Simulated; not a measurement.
# Ca2Cl2F8O4, PBE: a self-consistent calculation at fixed positions

Program: an electronic-structure code (development build), plane waves with its own PAW datasets. The cell is a known structure type with other elements put in, then strained and with its atoms displaced. It was generated, and needn't be a real material.

## Input

Lengths are in Å, energies in eV and positions fractional. Keys for the starting density, mixing and convergence are left out.

```yaml
crystal:
  lattice:
    - [5.184443, 0.114125, 0.135237]
    - [-2.304836, 6.535567, -0.130842]
    - [-0.473622, -1.782852, 7.285839]
  atoms:
    - { symbol: Ca, position: [0.360747, 0.378436, 0.225571] }
    - { symbol: Ca, position: [0.632295, 0.621362, 0.78162] }
    - { symbol: Cl, position: [0.997125, 0.837856, 0.336811] }
    - { symbol: Cl, position: [0.994175, 0.175015, 0.657629] }
    - { symbol: F, position: [0.229729, 0.679246, 0.294712] }
    - { symbol: F, position: [0.749197, 0.310416, 0.695016] }
    - { symbol: F, position: [0.192538, 0.020537, 0.201115] }
    - { symbol: F, position: [0.794244, 0.982075, 0.790555] }
    - { symbol: F, position: [0.724192, 0.671324, 0.116521] }
    - { symbol: F, position: [0.23154, 0.324453, 0.867229] }
    - { symbol: F, position: [0.229221, 0.358539, 0.538266] }
    - { symbol: F, position: [0.766128, 0.621878, 0.450442] }
    - { symbol: O, position: [0.782016, 0.257435, 0.137305] }
    - { symbol: O, position: [0.222298, 0.750895, 0.842794] }
    - { symbol: O, position: [0.215227, 0.98983, 0.575236] }
    - { symbol: O, position: [0.776791, 0.985, 0.414755] }
kpoints:
  mp_grid: { grid: [4, 3, 3], shift: [0.0, 0.5, 0.5] }
magnetization:
  spin_polarized: false
scf:
  occupations: { method: fermi_dirac }
  lower_state_search: "off"
hamiltonian:
  pseudopotentials: { kind: paw }
  xc: pbe
basis:
  ecutwfc: 420
```

## Result

- Free energy: -14509.6536 eV per cell, -906.8534 eV per atom (its zero depends on the PAW datasets)
- Energy extrapolated to zero smearing: -14509.3748 eV per cell
- Valence electrons: 114
- k-points at the start of the run: 19
- Spin: not polarised

Electrons near each atom are the smooth valence density's integral over a sphere (radii in Å: Ca 1.40, Cl 1.28, F 0.96, O 0.95). The spheres may overlap, only waves up to 11 Å⁻¹ are summed, and the values aren't ionic charges.

| Atom | Electrons |
|---|---|
| Ca 1 | 8.30 |
| Ca 2 | 8.28 |
| Cl 3 | 6.45 |
| Cl 4 | 6.46 |
| F 5 | 6.66 |
| F 6 | 6.67 |
| F 7 | 6.62 |
| F 8 | 6.60 |
| F 9 | 6.64 |
| F 10 | 6.65 |
| F 11 | 6.65 |
| F 12 | 6.63 |
| O 13 | 5.24 |
| O 14 | 5.25 |
| O 15 | 5.36 |
| O 16 | 5.45 |

Long-wave Fourier components of the smooth valence density, as its integral over the cell times exp(-iG·r), in electrons:

| h k l | d, Å | Re | Im |
|---|---|---|---|
| 0 0 1 | 7.276 | -10.1 | -0.15 |
| 0 1 0 | 6.381 | -2.68 | -0.11 |
| 0 1 -1 | 5.521 | -13.8 | -0.04 |
| 1 0 0 | 4.892 | 10.0 | 0.33 |
| 1 -1 0 | 4.704 | 23.7 | 1.25 |
| 1 0 -1 | 4.308 | 0.65 | 0.83 |
| 0 1 1 | 4.300 | 4.09 | 1.03 |
| 1 -1 1 | 4.075 | -14.6 | -0.53 |
| 1 0 1 | 3.850 | -15.1 | 0.31 |
| 1 -1 -1 | 3.837 | 8.96 | 2.70 |
| 0 0 2 | 3.638 | -22.3 | -0.03 |
| 0 1 -2 | 3.562 | 18.8 | 0.03 |
| 1 1 0 | 3.381 | 6.99 | -1.45 |
| 1 1 -1 | 3.353 | -6.78 | -1.87 |

This state isn't known to be the ground state.
